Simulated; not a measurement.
# LaC2Li2Pt4Ga2, LDA: a self-consistent calculation at fixed positions

Program: an electronic-structure code (development build), plane waves with its own PAW datasets. The cell is a stack of two films. It was generated, and needn't be a real material.

## Input

Lengths are in Å, energies in eV and positions fractional. Keys for the starting density, mixing and convergence are left out.

```yaml
crystal:
  lattice:
    - [4.370572, 0.006153, 0.007794]
    - [-2.179654, 3.992737, -0.013854]
    - [0.020978, -0.029274, 11.671291]
  atoms:
    - { symbol: La, position: [0.744347, 0.436819, 0.205753] }
    - { symbol: C, position: [0.194494, 0.367246, 0.056735] }
    - { symbol: C, position: [0.01503, 0.009554, 0.099876] }
    - { symbol: Li, position: [0.139553, 0.151384, 0.593736] }
    - { symbol: Li, position: [0.401794, 0.7885, 0.94329] }
    - { symbol: Pt, position: [0.783366, 0.452926, 0.506923] }
    - { symbol: Pt, position: [0.058912, 0.122126, 0.843892] }
    - { symbol: Pt, position: [0.048345, 0.093931, 0.30811] }
    - { symbol: Pt, position: [0.464937, 0.80709, 0.670976] }
    - { symbol: Ga, position: [0.43399, 0.813633, 0.391405] }
    - { symbol: Ga, position: [0.755707, 0.465019, 0.770059] }
kpoints:
  mp_grid: { grid: [5, 5, 2], shift: [0.0, 0.5, 0.0] }
magnetization:
  spin_polarized: false
scf:
  occupations: { method: cold, width: 0.0818 }
  lower_state_search: "off"
hamiltonian:
  pseudopotentials: { kind: paw }
  xc: lda
basis:
  ecutwfc: 420
```

## Result

- Free energy: -63358.1277 eV per cell, -5759.8298 eV per atom (its zero depends on the PAW datasets)
- Energy extrapolated to zero smearing: -63358.1273 eV per cell
- Valence electrons: 123
- k-points at the start of the run: 26
- Spin: not polarised

Electrons near each atom are the smooth valence density's integral over a sphere (radii in Å: La 1.40, C 1.06, Li 1.40, Pt 1.40, Ga 1.40). The spheres may overlap, only waves up to 11 Å⁻¹ are summed, and the values aren't ionic charges.

| Atom | Electrons |
|---|---|
| La 1 | 8.30 |
| C 2 | 3.63 |
| C 3 | 3.64 |
| Li 4 | 2.80 |
| Li 5 | 2.68 |
| Pt 6 | 16.69 |
| Pt 7 | 16.75 |
| Pt 8 | 17.05 |
| Pt 9 | 16.70 |
| Ga 10 | 11.90 |
| Ga 11 | 11.85 |

Long-wave Fourier components of the smooth valence density, as its integral over the cell times exp(-iG·r), in electrons:

| h k l | d, Å | Re | Im |
|---|---|---|---|
| 0 0 1 | 11.671 | -20.5 | 8.02 |
| 0 0 2 | 5.836 | -19.7 | 14.1 |
| 0 1 0 | 3.996 | 3.78 | -5.09 |
| 0 0 3 | 3.890 | -2.54 | -6.70 |
| 1 0 0 | 3.839 | 9.04 | 7.27 |
| 1 -1 0 | 3.830 | 3.92 | 4.12 |
| 0 1 -1 | 3.786 | 10.1 | -4.92 |
| 0 1 1 | 3.775 | 1.40 | -17.4 |
| 1 0 1 | 3.648 | 8.22 | -16.7 |
| 1 0 -1 | 3.646 | 17.8 | -1.10 |
| 1 -1 1 | 3.645 | 16.3 | -2.63 |
| 1 -1 -1 | 3.633 | 16.9 | 8.52 |
| 0 1 -2 | 3.305 | -18.4 | -10.2 |
| 0 1 2 | 3.289 | -2.60 | 16.7 |

This state isn't known to be the ground state.
